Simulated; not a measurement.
# Bi4Pr2Au2, r2SCAN: a self-consistent calculation at fixed positions

Program: an electronic-structure code (development build), plane waves with its own PAW datasets. The cell is strained, with displaced atoms. It was generated, and needn't be a real material.

## Input

Lengths are in Å, energies in eV and positions fractional. Keys for the starting density, mixing and convergence are left out.

```yaml
crystal:
  lattice:
    - [4.516739, -0.003776, -0.001486]
    - [-0.003776, 4.518079, 0.004463]
    - [-0.003171, 0.009526, 9.648194]
  atoms:
    - { symbol: Bi, position: [0.261452, 0.261862, 0.842278] }
    - { symbol: Bi, position: [0.742315, 0.678402, 0.211279] }
    - { symbol: Pr, position: [0.72619, 0.743213, 0.718658] }
    - { symbol: Pr, position: [0.182118, 0.24869, 0.238963] }
    - { symbol: Bi, position: [0.741714, 0.198487, 0.474763] }
    - { symbol: Bi, position: [0.31762, 0.753459, 0.462311] }
    - { symbol: Au, position: [0.805693, 0.271508, 0.992655] }
    - { symbol: Au, position: [0.265935, 0.728497, 0.968192] }
kpoints:
  mp_grid: { grid: [4, 4, 2], shift: [0.5, 0.5, 0.5] }
magnetization:
  spin_polarized: false
scf:
  occupations: { method: fermi_dirac }
  lower_state_search: standard
hamiltonian:
  pseudopotentials: { kind: paw }
  xc: r2scan
basis:
  ecutwfc: 500
```

## Result

- Free energy: -89867.4190 eV per cell, -11233.4274 eV per atom (its zero depends on the PAW datasets)
- Energy extrapolated to zero smearing: -89867.1248 eV per cell
- Valence electrons: 124
- k-points at the start of the run: 16
- Spin: not polarised

Electrons near each atom are the smooth valence density's integral over a sphere (radii in Å: Bi 1.40, Pr 1.40, Au 1.40). The spheres may overlap, only waves up to 11 Å⁻¹ are summed, and the values aren't ionic charges.

| Atom | Electrons |
|---|---|
| Bi 1 | 13.26 |
| Bi 2 | 13.06 |
| Pr 3 | 10.44 |
| Pr 4 | 10.61 |
| Bi 5 | 13.09 |
| Bi 6 | 13.09 |
| Au 7 | 18.07 |
| Au 8 | 18.09 |

Long-wave Fourier components of the smooth valence density, as its integral over the cell times exp(-iG·r), in electrons:

| h k l | d, Å | Re | Im |
|---|---|---|---|
| 0 0 1 | 9.648 | 17.9 | -3.17 |
| 0 0 2 | 4.824 | 19.0 | 16.6 |
| 0 1 0 | 4.518 | -6.26 | -0.56 |
| 1 0 0 | 4.517 | -0.43 | 0.78 |
| 0 1 1 | 4.095 | -8.10 | -3.79 |
| 1 0 -1 | 4.092 | 2.69 | -3.06 |
| 1 0 1 | 4.090 | 13.7 | -10.4 |
| 0 1 -1 | 4.089 | -9.48 | -8.40 |
| 0 1 2 | 3.301 | 11.4 | -2.60 |
| 1 0 -2 | 3.298 | -20.0 | -0.58 |
| 1 0 2 | 3.296 | 16.8 | -5.00 |
| 0 1 -2 | 3.294 | -4.69 | -5.38 |
| 0 0 3 | 3.216 | -3.30 | 8.12 |
| 1 -1 0 | 3.197 | -12.4 | 11.1 |

This state isn't known to be the ground state.
